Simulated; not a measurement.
# HgS4Cd, PBEsol: a self-consistent calculation at fixed positions

Program: an electronic-structure code (development build), plane waves with its own PAW datasets. The cell is strained, with displaced atoms. It was generated, and needn't be a real material.

## Input

Lengths are in Å, energies in eV and positions fractional. Keys for the starting density, mixing and convergence are left out.

```yaml
crystal:
  lattice:
    - [0.056927, 0.05345, 4.363427]
    - [5.643088, -5.529026, 2.186323]
    - [5.895354, 5.838219, -2.035394]
  atoms:
    - { symbol: Hg, position: [0.026033, 0.002088, 0.99503] }
    - { symbol: S, position: [0.425481, 0.014994, 0.290684] }
    - { symbol: S, position: [0.555169, 0.277082, 0.975939] }
    - { symbol: S, position: [0.152916, 0.97078, 0.71384] }
    - { symbol: S, position: [0.842856, 0.721606, 0.028289] }
    - { symbol: Cd, position: [0.744271, 0.496202, 0.495403] }
kpoints:
  mp_grid: { grid: [5, 3, 2], shift: [0.0, 0.5, 0.0] }
magnetization:
  spin_polarized: false
scf:
  occupations: { method: fermi_dirac }
  lower_state_search: "off"
hamiltonian:
  pseudopotentials: { kind: paw }
  xc: pbesol
basis:
  ecutwfc: 420
```

## Result

- Free energy: -25381.8960 eV per cell, -4230.3160 eV per atom (its zero depends on the PAW datasets)
- Energy extrapolated to zero smearing: -25381.5871 eV per cell
- Valence electrons: 64
- k-points at the start of the run: 16
- Spin: not polarised

Electrons near each atom are the smooth valence density's integral over a sphere (radii in Å: Hg 1.40, S 1.32, Cd 1.40). The spheres may overlap, only waves up to 11 Å⁻¹ are summed, and the values aren't ionic charges.

| Atom | Electrons |
|---|---|
| Hg 1 | 18.45 |
| S 2 | 4.77 |
| S 3 | 4.82 |
| S 4 | 4.83 |
| S 5 | 4.79 |
| Cd 6 | 18.47 |

Long-wave Fourier components of the smooth valence density, as its integral over the cell times exp(-iG·r), in electrons:

| h k l | d, Å | Re | Im |
|---|---|---|---|
| 0 0 1 | 8.332 | 7.97 | -0.06 |
| 0 1 0 | 7.898 | 8.60 | -0.22 |
| 0 1 1 | 5.761 | 31.1 | 1.13 |
| 0 1 -1 | 5.703 | 30.5 | -0.98 |
| 0 0 2 | 4.166 | 31.5 | 1.87 |
| 1 1 0 | 4.113 | 13.5 | -17.7 |
| 1 0 0 | 4.106 | 11.7 | 13.0 |
| 1 0 -1 | 4.045 | 12.1 | -17.6 |
| 1 1 -1 | 4.042 | 12.0 | 11.4 |
| 0 2 0 | 3.949 | 30.5 | 0.92 |
| 0 1 2 | 3.700 | -5.23 | -0.63 |
| 0 1 -2 | 3.669 | -10.3 | -1.14 |
| 0 2 1 | 3.583 | -10.3 | -1.28 |
| 0 2 -1 | 3.554 | -6.20 | -1.19 |

This state isn't known to be the ground state.
